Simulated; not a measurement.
# TbBPd3, PBE: a self-consistent calculation at fixed positions

Program: an electronic-structure code (development build), plane waves with its own PAW datasets. The cell matches entry 1511299 of the Crystallography Open Database, at 0.973 times its volume per atom.

## Input

Lengths are in Å, energies in eV and positions fractional. Keys for the starting density, mixing and convergence are left out.

```yaml
crystal:
  lattice:
    - [4.099822, 0.0, 0.0]
    - [0.0, 4.099822, 0.0]
    - [0.0, 0.0, 4.099822]
  atoms:
    - { symbol: Tb, position: [0.0, 0.0, 0.0] }
    - { symbol: B, position: [0.5, 0.5, 0.5] }
    - { symbol: Pd, position: [0.0, 0.5, 0.5] }
    - { symbol: Pd, position: [0.5, 0.0, 0.5] }
    - { symbol: Pd, position: [0.5, 0.5, 0.0] }
kpoints:
  mp_grid: { grid: [5, 5, 5], shift: [0.5, 0.5, 0.5] }
magnetization:
  spin_polarized: false
scf:
  occupations: { method: fermi_dirac }
  lower_state_search: "off"
hamiltonian:
  pseudopotentials: { kind: paw }
  xc: pbe
basis:
  ecutwfc: 420
```

## Result

- Free energy: -31014.9939 eV per cell, -6202.9988 eV per atom (its zero depends on the PAW datasets)
- Energy extrapolated to zero smearing: -31014.5375 eV per cell
- Valence electrons: 76
- k-points at the start of the run: 10
- Spin: not polarised

Electrons near each atom are the smooth valence density's integral over a sphere (radii in Å: Tb 1.40, B 1.15, Pd 1.40). The spheres may overlap, only waves up to 11 Å⁻¹ are summed, and the values aren't ionic charges.

| Atom | Electrons |
|---|---|
| Tb 1 | 17.10 |
| B 2 | 3.57 |
| Pd 3 | 17.75 |
| Pd 4 | 17.75 |
| Pd 5 | 17.75 |

Long-wave Fourier components of the smooth valence density, as its integral over the cell times exp(-iG·r), in electrons:

| h k l | d, Å | Re | Im |
|---|---|---|---|
| 0 0 1 | 4.100 | -1.86 | 0.00 |
| 0 1 0 | 4.100 | -1.86 | 0.00 |
| 1 0 0 | 4.100 | -1.86 | 0.00 |
| 0 1 1 | 2.899 | 1.31 | 0.00 |
| 0 1 -1 | 2.899 | 1.31 | 0.00 |
| 1 0 1 | 2.899 | 1.31 | 0.00 |
| 1 0 -1 | 2.899 | 1.31 | 0.00 |
| 1 1 0 | 2.899 | 1.31 | 0.00 |
| 1 -1 0 | 2.899 | 1.31 | 0.00 |
| 1 1 1 | 2.367 | 36.3 | 0.00 |
| 1 1 -1 | 2.367 | 36.3 | 0.00 |
| 1 -1 1 | 2.367 | 36.3 | 0.00 |
| 1 -1 -1 | 2.367 | 36.3 | 0.00 |
| 0 0 2 | 2.050 | 31.4 | 0.00 |

This state isn't known to be the ground state.
